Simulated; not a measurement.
# Ce4Sn2Se10, a composed functional: a self-consistent calculation at fixed positions

Program: an electronic-structure code (development build), plane waves with its own PAW datasets. The cell is a known structure type with other elements put in, at an estimated volume. It was generated, and needn't be a real material.

## Input

Lengths are in Å, energies in eV and positions fractional. Keys for the starting density, mixing and convergence are left out.

```yaml
crystal:
  lattice:
    - [8.105433, 0.0, 0.0]
    - [0.0, 11.624577, 0.0]
    - [0.0, 0.0, 4.090499]
  atoms:
    - { symbol: Ce, position: [0.4336, 0.16937, 0.5] }
    - { symbol: Ce, position: [0.5664, 0.83063, 0.5] }
    - { symbol: Ce, position: [0.9336, 0.33063, 0.5] }
    - { symbol: Ce, position: [0.0664, 0.66937, 0.5] }
    - { symbol: Sn, position: [0.0, 0.0, 0.0] }
    - { symbol: Sn, position: [0.5, 0.5, 0.0] }
    - { symbol: Se, position: [0.81432, 0.07439, 0.5] }
    - { symbol: Se, position: [0.18568, 0.92561, 0.5] }
    - { symbol: Se, position: [0.31432, 0.42561, 0.5] }
    - { symbol: Se, position: [0.68568, 0.57439, 0.5] }
    - { symbol: Se, position: [0.15009, 0.2012, 0.0] }
    - { symbol: Se, position: [0.84991, 0.7988, 0.0] }
    - { symbol: Se, position: [0.65009, 0.2988, 0.0] }
    - { symbol: Se, position: [0.34991, 0.7012, 0.0] }
    - { symbol: Se, position: [0.5, 0.0, 0.0] }
    - { symbol: Se, position: [0.0, 0.5, 0.0] }
kpoints:
  mp_grid: { grid: [3, 2, 5], shift: [0.5, 0.5, 0.5] }
magnetization:
  spin_polarized: false
scf:
  occupations: { method: cold, width: 0.0306 }
  lower_state_search: "off"
hamiltonian:
  pseudopotentials: { kind: paw }
  xc: { exchange: pbe, correlation: lyp }
basis:
  ecutwfc: 420
```

## Result

- Free energy: -93028.3061 eV per cell, -5814.2691 eV per atom (its zero depends on the PAW datasets)
- Energy extrapolated to zero smearing: -93028.3032 eV per cell
- Valence electrons: 236
- k-points at the start of the run: 6
- Spin: not polarised

Electrons near each atom are the smooth valence density's integral over a sphere (radii in Å: Ce 1.40, Sn 1.40, Se 1.40). The spheres may overlap, only waves up to 11 Å⁻¹ are summed, and the values aren't ionic charges.

| Atom | Electrons |
|---|---|
| Ce 1 | 9.29 |
| Ce 2 | 9.29 |
| Ce 3 | 9.29 |
| Ce 4 | 9.29 |
| Sn 5 | 12.35 |
| Sn 6 | 12.35 |
| Se 7 | 15.11 |
| Se 8 | 15.11 |
| Se 9 | 15.11 |
| Se 10 | 15.11 |
| Se 11 | 15.16 |
| Se 12 | 15.16 |
| Se 13 | 15.16 |
| Se 14 | 15.16 |
| Se 15 | 15.22 |
| Se 16 | 15.22 |

Long-wave Fourier components of the smooth valence density, as its integral over the cell times exp(-iG·r), in electrons:

| h k l | d, Å | Re | Im |
|---|---|---|---|
| 1 1 0 | 6.649 | 9.09 | 0.00 |
| 1 -1 0 | 6.649 | 9.09 | 0.00 |
| 0 2 0 | 5.812 | 20.4 | 0.00 |
| 1 2 0 | 4.723 | 4.18 | 0.00 |
| 1 -2 0 | 4.723 | -4.18 | 0.00 |
| 0 0 1 | 4.090 | 18.6 | 0.00 |
| 2 0 0 | 4.053 | 12.7 | 0.00 |
| 2 1 0 | 3.827 | -12.6 | 0.00 |
| 2 -1 0 | 3.827 | 12.6 | 0.00 |
| 1 3 0 | 3.496 | -4.08 | 0.00 |
| 1 -3 0 | 3.496 | -4.08 | 0.00 |
| 1 1 1 | 3.484 | -3.95 | 0.00 |
| 1 1 -1 | 3.484 | -3.95 | 0.00 |
| 1 -1 1 | 3.484 | -3.95 | 0.00 |

This state isn't known to be the ground state.
